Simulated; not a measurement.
# CrLi2O2, r2SCAN with spin-orbit coupling: a self-consistent calculation at fixed positions

Program: an electronic-structure code (development build), plane waves with its own PAW datasets. The cell is a known structure type with other elements put in, at an estimated volume. It was generated, and needn't be a real material.

## Input

Lengths are in Å, energies in eV and positions fractional. Keys for the starting density, mixing and convergence are left out.

```yaml
crystal:
  lattice:
    - [0.0, 2.799897, 0.0]
    - [3.771146, 0.0, 0.0]
    - [1.885573, 1.399948, -4.546936]
  atoms:
    - { symbol: Cr, position: [0.0, 0.5, 0.0], spin: 3, spin_axis: [0.36845, 0.27356, -0.88849] }
    - { symbol: Li, position: [0.293, 0.793, 0.414] }
    - { symbol: Li, position: [0.707, 0.207, 0.586] }
    - { symbol: O, position: [0.356, 0.356, 0.288] }
    - { symbol: O, position: [0.644, 0.644, 0.712] }
kpoints:
  mp_grid: { grid: [7, 5, 4], shift: [0.0, 0.5, 0.0] }
magnetization:
  noncollinear: true
  spin_orbit: true
scf:
  occupations: { method: fermi_dirac, width: 0.0732 }
hamiltonian:
  pseudopotentials: { kind: paw_fr }
  xc: r2scan
basis:
  ecutwfc: 500
```

## Result

- Free energy: -4933.5875 eV per cell, -986.7175 eV per atom (its zero depends on the PAW datasets)
- Energy extrapolated to zero smearing: -4933.5751 eV per cell
- Valence electrons: 32
- k-points at the start of the run: 71
- Spin: spinor wavefunctions
- Total spin moment of the cell: about (1.4, 1.0, -3.3) μB

Electrons near each atom are the smooth valence density's integral over a sphere (radii in Å: Cr 1.40, Li 1.40, O 0.95). The spheres may overlap, only waves up to 11 Å⁻¹ are summed, and the values aren't ionic charges. The spin moments are the program's own, under a smooth weight round each atom that overlaps its neighbours', so an atom can show some of a neighbour's spin and they needn't add up to the total.

| Atom | Electrons | Spin moment (x, y, z), μB |
|---|---|---|
| Cr 1 | 14.18 | 1.10, 0.81, -2.64 |
| Li 2 | 3.86 | 0.02, 0.01, -0.04 |
| Li 3 | 3.86 | 0.02, 0.01, -0.04 |
| O 4 | 5.84 | 0.15, 0.11, -0.36 |
| O 5 | 5.84 | 0.15, 0.11, -0.36 |

Long-wave Fourier components of the smooth valence density, as its integral over the cell times exp(-iG·r), in electrons:

| h k l | d, Å | Re | Im |
|---|---|---|---|
| 0 0 1 | 4.547 | 4.89 | 0.00 |
| 0 1 0 | 3.483 | -15.2 | 0.00 |
| 0 1 1 | 3.483 | -15.2 | 0.00 |
| 1 0 0 | 2.676 | 2.52 | 0.00 |
| 1 0 1 | 2.676 | 2.52 | 0.00 |
| 0 1 2 | 2.363 | -3.39 | 0.00 |
| 0 1 -1 | 2.363 | -3.39 | 0.00 |
| 0 0 2 | 2.273 | 2.84 | 0.00 |
| 1 1 1 | 2.248 | -3.66 | 0.00 |
| 1 -1 0 | 2.248 | -3.66 | 0.00 |
| 1 0 -1 | 2.057 | 15.0 | 0.00 |
| 1 0 2 | 2.057 | 15.0 | 0.00 |
| 1 1 0 | 2.015 | -5.63 | 0.00 |
| 1 -1 -1 | 2.015 | -5.63 | 0.00 |

This state isn't known to be the ground state.
